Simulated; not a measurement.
# Na2B2F8, r2SCAN: a self-consistent calculation at fixed positions

Program: an electronic-structure code (development build), plane waves with its own PAW datasets. The cell matches entry 9007507 of the Crystallography Open Database, at 0.997 times its volume per atom.

## Input

Lengths are in Å, energies in eV and positions fractional. Keys for the starting density, mixing and convergence are left out.

```yaml
crystal:
  lattice:
    - [3.414978, 3.127816, 0.0]
    - [3.414978, -3.127816, 0.0]
    - [0.0, 0.0, -6.784802]
  atoms:
    - { symbol: Na, position: [0.6552, 0.3448, 0.75] }
    - { symbol: Na, position: [0.3448, 0.6552, 0.25] }
    - { symbol: B, position: [0.1608, 0.8392, 0.75] }
    - { symbol: B, position: [0.8392, 0.1608, 0.25] }
    - { symbol: F, position: [0.292, 0.708, 0.9154] }
    - { symbol: F, position: [0.708, 0.292, 0.4154] }
    - { symbol: F, position: [0.708, 0.292, 0.0846] }
    - { symbol: F, position: [0.292, 0.708, 0.5846] }
    - { symbol: F, position: [0.1956, 0.1332, 0.75] }
    - { symbol: F, position: [0.8044, 0.8668, 0.25] }
    - { symbol: F, position: [0.1332, 0.1956, 0.25] }
    - { symbol: F, position: [0.8668, 0.8044, 0.75] }
kpoints:
  mp_grid: { grid: [4, 4, 3], shift: [0.0, 0.0, 0.5] }
magnetization:
  spin_polarized: false
scf:
  occupations: { method: methfessel_paxton, width: 0.1946 }
  lower_state_search: "off"
hamiltonian:
  pseudopotentials: { kind: paw }
  xc: r2scan
basis:
  ecutwfc: 500
```

## Result

- Free energy: -9783.2601 eV per cell, -815.2717 eV per atom (its zero depends on the PAW datasets)
- Energy extrapolated to zero smearing: -9783.2601 eV per cell
- Valence electrons: 80
- k-points at the start of the run: 14
- Spin: not polarised

Electrons near each atom are the smooth valence density's integral over a sphere (radii in Å: Na 1.40, B 1.15, F 0.96). The spheres may overlap, only waves up to 11 Å⁻¹ are summed, and the values aren't ionic charges.

| Atom | Electrons |
|---|---|
| Na 1 | 8.25 |
| Na 2 | 8.25 |
| B 3 | 6.34 |
| B 4 | 6.34 |
| F 5 | 6.88 |
| F 6 | 6.88 |
| F 7 | 6.88 |
| F 8 | 6.88 |
| F 9 | 6.88 |
| F 10 | 6.88 |
| F 11 | 6.88 |
| F 12 | 6.88 |

Long-wave Fourier components of the smooth valence density, as its integral over the cell times exp(-iG·r), in electrons:

| h k l | d, Å | Re | Im |
|---|---|---|---|
| 0 1 0 | 4.613 | -0.48 | 0.00 |
| 1 0 0 | 4.613 | -0.48 | 0.00 |
| 0 1 1 | 3.815 | -4.83 | 0.00 |
| 0 1 -1 | 3.815 | 4.83 | 0.00 |
| 1 0 1 | 3.815 | 4.83 | 0.00 |
| 1 0 -1 | 3.815 | -4.83 | 0.00 |
| 1 1 0 | 3.415 | 28.7 | 0.00 |
| 0 0 2 | 3.392 | -28.3 | 0.00 |
| 1 -1 0 | 3.128 | -4.62 | 0.00 |
| 1 -1 1 | 2.841 | 16.5 | 0.00 |
| 1 -1 -1 | 2.841 | -16.5 | 0.00 |
| 0 1 2 | 2.733 | -6.90 | 0.00 |
| 0 1 -2 | 2.733 | -6.90 | 0.00 |
| 1 0 2 | 2.733 | -6.90 | 0.00 |

This state isn't known to be the ground state.
